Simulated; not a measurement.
# MnCl2, revPBE0: a self-consistent calculation at fixed positions

Program: an electronic-structure code (development build), plane waves with its own PAW datasets. The cell is strained, with displaced atoms. It was generated, and needn't be a real material.

## Input

Lengths are in Å, energies in eV and positions fractional. Keys for the starting density, mixing and convergence are left out.

```yaml
crystal:
  lattice:
    - [3.683544, -0.01374, -0.014094]
    - [-1.853671, 3.242526, -0.027662]
    - [-0.014334, -2.220418, 5.948235]
  atoms:
    - { symbol: Mn, position: [0.053338, 0.026352, 0.023294], spin: 4.5 }
    - { symbol: Cl, position: [0.259568, 0.441739, 0.777356], spin: 0.0 }
    - { symbol: Cl, position: [0.751775, 0.463994, 0.243453], spin: 0.0 }
kpoints:
  mp_grid: { grid: [4, 4, 2], shift: [0, 0, 0] }
magnetization:
  spin_polarized: true
scf:
  occupations: { method: fermi_dirac }
hamiltonian:
  pseudopotentials: { kind: paw }
  xc: revpbe0
basis:
  ecutwfc: 420
```

## Result

The hybrid ran on the mesh above. Its free energy and density were then corrected to a 6×6×3 mesh, by adding the change that a revPBE run showed between the two meshes.

- Free energy: -6070.2087 eV per cell, -2023.4029 eV per atom (its zero depends on the PAW datasets)
- Valence electrons: 29
- k-points at the start of the run: 20
- Spin: collinear
- Total spin moment of the cell: about 5.0 μB

Electrons near each atom are the smooth valence density's integral over a sphere (radii in Å: Mn 1.40, Cl 1.28). The spheres may overlap, only waves up to 11 Å⁻¹ are summed, and the values aren't ionic charges. The spin moments are the program's own, from other spheres that don't overlap.

| Atom | Electrons | Spin moment, μB |
|---|---|---|
| Mn 1 | 13.89 | 4.40 |
| Cl 2 | 6.29 | 0.08 |
| Cl 3 | 6.32 | 0.08 |

Long-wave Fourier components of the smooth valence density, as the integral over the cell of the density times exp(-iG·r), in electrons:

| h k l | d, Å | Re | Im |
|---|---|---|---|
| 0 0 1 | 5.924 | 14.3 | -1.97 |
| 0 1 -1 | 3.195 | 9.34 | -0.70 |
| 1 -1 0 | 3.158 | 11.1 | -2.01 |
| 1 0 0 | 3.131 | 9.72 | -3.46 |
| 1 -1 1 | 3.024 | 3.38 | -0.49 |
| 1 0 -1 | 3.020 | 3.03 | -2.18 |
| 0 1 0 | 3.019 | 3.37 | -3.83 |
| 0 0 2 | 2.962 | 3.16 | -2.09 |
| 0 1 -2 | 2.642 | 14.5 | 3.49 |
| 1 -1 -1 | 2.598 | 14.8 | -1.67 |
| 1 0 1 | 2.571 | 13.7 | -4.89 |
| 1 0 -2 | 2.395 | 7.92 | -0.49 |
| 1 -1 2 | 2.388 | 6.59 | -3.27 |
| 0 1 1 | 2.367 | 8.12 | -2.80 |

This state isn't known to be the ground state. The atoms' spin moments are those before the correction to the finer mesh.
